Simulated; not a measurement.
# Li3Zn3P3, a composed functional: a self-consistent calculation at fixed positions

Program: an electronic-structure code (development build), plane waves with its own PAW datasets. The cell is a slab in vacuum. It was generated, and needn't be a real material.

## Input

Lengths are in Å, energies in eV and positions fractional. Keys for the starting density, mixing and convergence are left out.

```yaml
crystal:
  lattice:
    - [4.077515, 0.0, 0.0]
    - [2.042957, 3.540904, 0.0]
    - [0.0, 0.0, 25.54840389]
  atoms:
    - { symbol: Li, position: [0.757716, 0.933485, 0.3327018] }
    - { symbol: Li, position: [0.148201, 0.209441, 0.45683352] }
    - { symbol: Li, position: [0.626441, 0.423713, 0.60441653] }
    - { symbol: Zn, position: [0.475206, 0.45471, 0.40362538] }
    - { symbol: Zn, position: [0.921889, 0.773462, 0.53239558] }
    - { symbol: Zn, position: [0.233018, 0.165161, 0.6672982] }
    - { symbol: P, position: [0.221842, 0.157525, 0.37540617] }
    - { symbol: P, position: [0.487867, 0.444705, 0.50244497] }
    - { symbol: P, position: [0.84185, 0.768305, 0.63630381] }
kpoints:
  mp_grid: { grid: [5, 5, 1], shift: [0.5, 0.0, 0.0] }
magnetization:
  spin_polarized: false
scf:
  occupations: { method: fermi_dirac, width: 0.0298 }
  lower_state_search: "off"
hamiltonian:
  pseudopotentials: { kind: paw }
  xc: { exchange: b88, correlation: pbe }
efield:
  axis: 3
  dipole_correction: true
basis:
  ecutwfc: 420
```

## Result

- Free energy: -12877.9683 eV per cell, -1430.8854 eV per atom (its zero depends on the PAW datasets)
- Energy extrapolated to zero smearing: -12877.9683 eV per cell
- Valence electrons: 60
- k-points at the start of the run: 13
- Spin: not polarised

Electrons near each atom are the smooth valence density's integral over a sphere (radii in Å: Li 1.40, Zn 1.40, P 1.39). The spheres may overlap, only waves up to 11 Å⁻¹ are summed, and the values aren't ionic charges.

| Atom | Electrons |
|---|---|
| Li 1 | 2.77 |
| Li 2 | 3.28 |
| Li 3 | 3.04 |
| Zn 4 | 11.54 |
| Zn 5 | 11.37 |
| Zn 6 | 11.23 |
| P 7 | 4.82 |
| P 8 | 4.70 |
| P 9 | 4.60 |

Long-wave Fourier components of the smooth valence density, as its integral over the cell times exp(-iG·r), in electrons:

| h k l | d, Å | Re | Im |
|---|---|---|---|
| 0 0 1 | 25.548 | -45.8 | 4.73 |
| 0 0 2 | 12.774 | 14.9 | -2.62 |
| 0 0 3 | 8.516 | 9.19 | -4.72 |
| 0 0 4 | 6.387 | -12.4 | 8.48 |
| 0 0 5 | 5.110 | 0.67 | -2.24 |
| 0 0 6 | 4.258 | 9.53 | -10.9 |
| 0 0 7 | 3.650 | -8.62 | 21.2 |
| 0 1 0 | 3.541 | -2.97 | -4.01 |
| 1 1 0 | 3.535 | -3.76 | 7.46 |
| 1 0 0 | 3.532 | -0.88 | -5.01 |
| 0 1 1 | 3.507 | 5.55 | 5.77 |
| 0 1 -1 | 3.507 | 3.96 | -5.46 |
| 1 1 1 | 3.502 | 4.53 | -18.0 |
| 1 1 -1 | 3.502 | -3.96 | 0.96 |

This state isn't known to be the ground state.
